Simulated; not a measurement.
# HfGaNi2, HSE06: a self-consistent calculation at fixed positions

Program: an electronic-structure code (development build), plane waves with its own PAW datasets. The cell is a known structure type with other elements put in, at an estimated volume. It was generated, and needn't be a real material.

## Input

Lengths are in Å, energies in eV and positions fractional. Keys for the starting density, mixing and convergence are left out.

```yaml
crystal:
  lattice:
    - [0.0, 3.087139, 3.087139]
    - [3.087139, 0.0, 3.087139]
    - [3.087139, 3.087139, 0.0]
  atoms:
    - { symbol: Hf, position: [0.5, 0.5, 0.5] }
    - { symbol: Ga, position: [0.0, 0.0, 0.0] }
    - { symbol: Ni, position: [0.25, 0.25, 0.25] }
    - { symbol: Ni, position: [0.75, 0.75, 0.75] }
kpoints:
  mp_grid: { grid: [3, 3, 3], shift: [0, 0, 0] }
magnetization:
  spin_polarized: false
scf:
  occupations: { method: cold, width: 0.06 }
hamiltonian:
  pseudopotentials: { kind: paw }
  xc: hse06
basis:
  ecutwfc: 420
```

## Result

The hybrid ran on the mesh above. Its free energy and density were then corrected to a 5×5×5 mesh, by adding the change that a PBE run showed between the two meshes.

- Free energy: -31182.4630 eV per cell, -7795.6157 eV per atom (its zero depends on the PAW datasets)
- Valence electrons: 75
- k-points at the start of the run: 4
- Spin: not polarised

Electrons near each atom are the smooth valence density's integral over a sphere (radii in Å: Hf 1.40, Ga 1.40, Ni 1.38). The spheres may overlap, only waves up to 11 Å⁻¹ are summed, and the values aren't ionic charges.

| Atom | Electrons |
|---|---|
| Hf 1 | 23.88 |
| Ga 2 | 12.08 |
| Ni 3 | 17.83 |
| Ni 4 | 17.83 |

Long-wave Fourier components of the smooth valence density, as its integral over the cell times exp(-iG·r), in electrons:

| h k l | d, Å | Re | Im |
|---|---|---|---|
| 0 0 1 | 3.565 | -9.26 | 0.00 |
| 0 1 0 | 3.565 | -9.26 | 0.00 |
| 1 0 0 | 3.565 | -9.26 | 0.00 |
| 1 1 1 | 3.565 | -9.26 | 0.00 |
| 0 1 1 | 3.087 | -0.92 | 0.00 |
| 1 0 1 | 3.087 | -0.92 | 0.00 |
| 1 1 0 | 3.087 | -0.92 | 0.00 |
| 0 1 -1 | 2.183 | 43.2 | 0.00 |
| 1 0 -1 | 2.183 | 43.2 | 0.00 |
| 1 1 2 | 2.183 | 43.2 | 0.00 |
| 1 2 1 | 2.183 | 43.2 | 0.00 |
| 1 -1 0 | 2.183 | 43.2 | 0.00 |
| 2 1 1 | 2.183 | 43.2 | 0.00 |
| 1 1 -1 | 1.862 | -4.54 | 0.00 |

This state isn't known to be the ground state.
